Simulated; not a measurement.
# Zr4Pb2Zn10, PBE: a self-consistent calculation at fixed positions

Program: an electronic-structure code (development build), plane waves with its own PAW datasets. The cell is a known structure type with other elements put in, then strained and with its atoms displaced. It was generated, and needn't be a real material.

## Input

Lengths are in Å, energies in eV and positions fractional. Keys for the starting density, mixing and convergence are left out.

```yaml
crystal:
  lattice:
    - [4.306491, 0.005535, 0.003841]
    - [2.143015, -7.948836, 0.03522]
    - [-0.007733, 0.03628, -8.631383]
  atoms:
    - { symbol: Zr, position: [0.784182, 0.414441, 0.742186] }
    - { symbol: Zr, position: [0.215326, 0.583747, 0.248471] }
    - { symbol: Zr, position: [0.0052, 0.99326, 0.004224] }
    - { symbol: Zr, position: [0.985244, 0.999221, 0.501424] }
    - { symbol: Pb, position: [0.437265, 0.118502, 0.74113] }
    - { symbol: Pb, position: [0.560844, 0.890314, 0.250031] }
    - { symbol: Zn, position: [0.17215, 0.634633, 0.885382] }
    - { symbol: Zn, position: [0.814756, 0.368352, 0.39607] }
    - { symbol: Zn, position: [0.817997, 0.372765, 0.111709] }
    - { symbol: Zn, position: [0.182648, 0.627784, 0.610359] }
    - { symbol: Zn, position: [0.340036, 0.312061, 0.990628] }
    - { symbol: Zn, position: [0.668987, 0.682702, 0.48719] }
    - { symbol: Zn, position: [0.646928, 0.692142, 0.010022] }
    - { symbol: Zn, position: [0.35822, 0.305051, 0.515088] }
    - { symbol: Zn, position: [0.612163, 0.788324, 0.745068] }
    - { symbol: Zn, position: [0.409242, 0.20386, 0.253375] }
kpoints:
  mp_grid: { grid: [4, 3, 2], shift: [0.0, 0.0, 0.5] }
magnetization:
  spin_polarized: false
scf:
  occupations: { method: fermi_dirac }
  lower_state_search: "off"
hamiltonian:
  pseudopotentials: { kind: paw }
  xc: pbe
basis:
  ecutwfc: 420
```

## Result

- Free energy: -73739.9591 eV per cell, -4608.7474 eV per atom (its zero depends on the PAW datasets)
- Energy extrapolated to zero smearing: -73739.8393 eV per cell
- Valence electrons: 196
- k-points at the start of the run: 12
- Spin: not polarised

Electrons near each atom are the smooth valence density's integral over a sphere (radii in Å: Zr 1.40, Pb 1.40, Zn 1.40). The spheres may overlap, only waves up to 11 Å⁻¹ are summed, and the values aren't ionic charges.

| Atom | Electrons |
|---|---|
| Zr 1 | 9.90 |
| Zr 2 | 9.89 |
| Zr 3 | 9.78 |
| Zr 4 | 9.81 |
| Pb 5 | 12.34 |
| Pb 6 | 12.34 |
| Zn 7 | 11.49 |
| Zn 8 | 11.50 |
| Zn 9 | 11.45 |
| Zn 10 | 11.51 |
| Zn 11 | 11.53 |
| Zn 12 | 11.59 |
| Zn 13 | 11.56 |
| Zn 14 | 11.66 |
| Zn 15 | 11.46 |
| Zn 16 | 11.48 |

Long-wave Fourier components of the smooth valence density, as its integral over the cell times exp(-iG·r), in electrons:

| h k l | d, Å | Re | Im |
|---|---|---|---|
| 0 0 1 | 8.631 | -2.24 | 0.41 |
| 0 1 0 | 7.951 | -19.8 | -0.03 |
| 0 1 -1 | 5.873 | 13.1 | 3.15 |
| 0 1 1 | 5.824 | -12.5 | 0.63 |
| 0 0 2 | 4.316 | 6.71 | -3.37 |
| 1 0 0 | 4.160 | -20.1 | 2.27 |
| 1 1 0 | 4.154 | -20.2 | 2.38 |
| 0 2 0 | 3.976 | -21.6 | -0.79 |
| 0 1 -2 | 3.806 | -8.68 | -0.28 |
| 0 1 2 | 3.780 | -11.2 | -0.28 |
| 1 1 -1 | 3.749 | 5.15 | -0.56 |
| 1 0 1 | 3.748 | 6.43 | -1.44 |
| 1 0 -1 | 3.746 | -4.52 | -3.71 |
| 1 1 1 | 3.737 | -4.77 | -1.65 |

This state isn't known to be the ground state.
